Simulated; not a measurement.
# F2Nb2S2, HSE06: a self-consistent calculation at fixed positions

Program: an electronic-structure code (development build), plane waves with its own PAW datasets. The cell is a known structure type with other elements put in, then strained and with its atoms displaced. It was generated, and needn't be a real material.

## Input

Lengths are in Å, energies in eV and positions fractional. Keys for the starting density, mixing and convergence are left out.

```yaml
crystal:
  lattice:
    - [3.747107, 0.002555, -0.004429]
    - [0.002555, 3.747094, -0.000322]
    - [-0.007641, -0.000555, 6.468709]
  atoms:
    - { symbol: F, position: [0.746314, 0.235628, 0.00569] }
    - { symbol: F, position: [0.266646, 0.733912, 0.009436] }
    - { symbol: Nb, position: [0.266013, 0.271492, 0.229552], spin: 1.0 }
    - { symbol: Nb, position: [0.724248, 0.781341, 0.773844], spin: 1.0 }
    - { symbol: S, position: [0.247602, 0.26001, 0.644937] }
    - { symbol: S, position: [0.752057, 0.733243, 0.348714] }
kpoints:
  mp_grid: { grid: [5, 5, 3], shift: [0, 0, 0] }
magnetization:
  spin_polarized: true
scf:
  occupations: { method: fermi_dirac }
hamiltonian:
  pseudopotentials: { kind: paw }
  xc: hse06
total_charge: 1
basis:
  ecutwfc: 420
```

## Result

- Free energy: -12544.0100 eV per cell, -2090.6683 eV per atom (its zero depends on the PAW datasets)
- Energy extrapolated to zero smearing: -12543.9872 eV per cell
- Valence electrons: 51
- k-points at the start of the run: 38
- Spin: collinear
- Total spin moment of the cell: about 3.0 μB

Electrons near each atom are the smooth valence density's integral over a sphere (radii in Å: F 0.96, Nb 1.40, S 1.32). The spheres may overlap, only waves up to 11 Å⁻¹ are summed, and the values aren't ionic charges. The spin moments are the program's own, from other spheres that don't overlap.

| Atom | Electrons | Spin moment, μB |
|---|---|---|
| F 1 | 6.73 | 0.02 |
| F 2 | 6.73 | 0.03 |
| Nb 3 | 10.71 | 0.84 |
| Nb 4 | 10.75 | 1.07 |
| S 5 | 5.26 | -0.09 |
| S 6 | 5.27 | -0.10 |

Long-wave Fourier components of the smooth valence density, as its integral over the cell times exp(-iG·r), in electrons:

| h k l | d, Å | Re | Im |
|---|---|---|---|
| 0 0 1 | 6.469 | 10.1 | -0.73 |
| 1 0 0 | 3.747 | -2.84 | 0.02 |
| 0 1 0 | 3.747 | -0.17 | -0.03 |
| 1 0 -1 | 3.246 | 8.42 | 0.71 |
| 0 1 -1 | 3.243 | 9.46 | -2.32 |
| 0 1 1 | 3.242 | -8.78 | 2.80 |
| 1 0 1 | 3.239 | -10.4 | -0.12 |
| 0 0 2 | 3.234 | -4.33 | -0.87 |
| 1 1 0 | 2.651 | -5.17 | 2.04 |
| 1 -1 0 | 2.648 | 4.91 | 3.55 |
| 1 1 -1 | 2.455 | 9.33 | 1.33 |
| 1 -1 -1 | 2.452 | -8.31 | 1.45 |
| 1 1 1 | 2.452 | 11.1 | 0.09 |
| 1 0 -2 | 2.451 | 6.90 | -0.01 |

This state isn't known to be the ground state.
